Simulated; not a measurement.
# Gd3Au3Ge3, PBE: a self-consistent calculation at fixed positions

Program: an electronic-structure code (development build), plane waves with its own PAW datasets. The cell is a known structure type with other elements put in, then strained and with its atoms displaced. It was generated, and needn't be a real material.

## Input

Lengths are in Å, energies in eV and positions fractional. Keys for the starting density, mixing and convergence are left out.

```yaml
crystal:
  lattice:
    - [7.152458, -0.022637, 0.009084]
    - [-3.595834, 6.21664, 0.002302]
    - [0.005368, 0.00467, 4.230613]
  atoms:
    - { symbol: Gd, position: [0.415381, 0.006202, 0.008896] }
    - { symbol: Gd, position: [0.589185, 0.58763, 0.993158] }
    - { symbol: Gd, position: [0.000593, 0.421096, 0.978937] }
    - { symbol: Au, position: [0.754278, 0.004854, 0.487747] }
    - { symbol: Au, position: [0.243818, 0.24395, 0.502109] }
    - { symbol: Au, position: [0.994666, 0.744317, 0.49552] }
    - { symbol: Ge, position: [0.670494, 0.334734, 0.510393] }
    - { symbol: Ge, position: [0.326018, 0.662326, 0.50243] }
    - { symbol: Ge, position: [0.006799, 0.999263, 0.999177] }
kpoints:
  mp_grid: { grid: [3, 3, 4], shift: [0.0, 0.5, 0.5] }
magnetization:
  spin_polarized: false
scf:
  occupations: { method: fermi_dirac }
  lower_state_search: "off"
hamiltonian:
  pseudopotentials: { kind: paw }
  xc: pbe
basis:
  ecutwfc: 420
```

## Result

- Free energy: -80315.4067 eV per cell, -8923.9341 eV per atom (its zero depends on the PAW datasets)
- Energy extrapolated to zero smearing: -80314.1286 eV per cell
- Valence electrons: 153
- k-points at the start of the run: 18
- Spin: not polarised

Electrons near each atom are the smooth valence density's integral over a sphere (radii in Å: Gd 1.40, Au 1.40, Ge 1.40). The spheres may overlap, only waves up to 11 Å⁻¹ are summed, and the values aren't ionic charges.

| Atom | Electrons |
|---|---|
| Gd 1 | 15.88 |
| Gd 2 | 15.87 |
| Gd 3 | 15.90 |
| Au 4 | 17.84 |
| Au 5 | 17.87 |
| Au 6 | 17.89 |
| Ge 7 | 13.10 |
| Ge 8 | 13.06 |
| Ge 9 | 13.01 |

Long-wave Fourier components of the smooth valence density, as its integral over the cell times exp(-iG·r), in electrons:

| h k l | d, Å | Re | Im |
|---|---|---|---|
| 1 -1 0 | 6.214 | 5.16 | -1.70 |
| 0 1 0 | 6.205 | 5.08 | -0.45 |
| 1 0 0 | 6.180 | 7.66 | 0.22 |
| 0 0 1 | 4.231 | -15.7 | 1.22 |
| 1 -2 0 | 3.591 | 4.96 | 3.43 |
| 2 -1 0 | 3.576 | 4.17 | -4.14 |
| 1 1 0 | 3.571 | 2.50 | 3.62 |
| 0 1 1 | 3.499 | 0.98 | -3.18 |
| 1 -1 1 | 3.499 | -0.25 | -1.88 |
| 1 0 1 | 3.496 | -2.03 | 0.49 |
| 1 -1 -1 | 3.495 | -0.24 | -0.86 |
| 0 1 -1 | 3.492 | -1.86 | 4.55 |
| 1 0 -1 | 3.486 | -2.29 | -1.46 |
| 2 -2 0 | 3.107 | 9.51 | -0.47 |

This state isn't known to be the ground state.
